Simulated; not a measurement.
# H2O4In2, PBE: a self-consistent calculation at fixed positions

Program: an electronic-structure code (development build), plane waves with its own PAW datasets. The cell is strained, with displaced atoms. It was generated, and needn't be a real material.

## Input

Lengths are in Å, energies in eV and positions fractional. Keys for the starting density, mixing and convergence are left out.

```yaml
crystal:
  lattice:
    - [5.16327, 0.028636, -0.035201]
    - [0.024825, 4.419979, 0.085726]
    - [-0.021884, 0.061475, 3.167412]
  atoms:
    - { symbol: H, position: [0.512392, 0.211846, 0.006046] }
    - { symbol: H, position: [0.021989, 0.771644, 0.481868] }
    - { symbol: O, position: [0.635038, 0.020814, 0.995194] }
    - { symbol: O, position: [0.12439, 0.980201, 0.504978] }
    - { symbol: O, position: [0.349119, 0.481095, 0.007164] }
    - { symbol: O, position: [0.871715, 0.530986, 0.492438] }
    - { symbol: In, position: [0.988841, 0.263099, 0.991942] }
    - { symbol: In, position: [0.503193, 0.741724, 0.496368] }
kpoints:
  mp_grid: { grid: [4, 4, 6], shift: [0.5, 0.0, 0.0] }
magnetization:
  spin_polarized: false
scf:
  occupations: { method: fermi_dirac }
  lower_state_search: "off"
hamiltonian:
  pseudopotentials: { kind: paw }
  xc: pbe
basis:
  ecutwfc: 420
```

## Result

- Free energy: -13497.3418 eV per cell, -1687.1677 eV per atom (its zero depends on the PAW datasets)
- Energy extrapolated to zero smearing: -13497.3418 eV per cell
- Valence electrons: 52
- k-points at the start of the run: 48
- Spin: not polarised

Electrons near each atom are the smooth valence density's integral over a sphere (radii in Å: H 0.66, O 0.95, In 1.40). The spheres may overlap, only waves up to 11 Å⁻¹ are summed, and the values aren't ionic charges.

| Atom | Electrons |
|---|---|
| H 1 | 0.93 |
| H 2 | 0.95 |
| O 3 | 5.90 |
| O 4 | 5.88 |
| O 5 | 5.77 |
| O 6 | 5.83 |
| In 7 | 11.96 |
| In 8 | 11.83 |

Long-wave Fourier components of the smooth valence density, as the integral over the cell of the density times exp(-iG·r), in electrons:

| h k l | d, Å | Re | Im |
|---|---|---|---|
| 1 0 0 | 5.163 | 0.86 | 0.60 |
| 0 1 0 | 4.417 | -1.06 | 0.40 |
| 1 1 0 | 3.376 | -0.23 | -12.9 |
| 1 -1 0 | 3.337 | -0.83 | 14.0 |
| 0 0 1 | 3.165 | -0.01 | -0.02 |
| 1 0 -1 | 2.716 | 1.69 | -0.37 |
| 1 0 1 | 2.682 | 1.58 | 0.53 |
| 0 1 1 | 2.622 | 0.32 | -15.9 |
| 2 0 0 | 2.581 | 12.0 | 0.31 |
| 0 1 -1 | 2.527 | -0.71 | -16.5 |
| 1 -1 -1 | 2.342 | -1.82 | 11.3 |
| 1 1 1 | 2.333 | -0.36 | 10.8 |
| 1 1 -1 | 2.286 | -0.82 | 10.4 |
| 1 -1 1 | 2.254 | -2.18 | 10.6 |

This state isn't known to be the ground state.
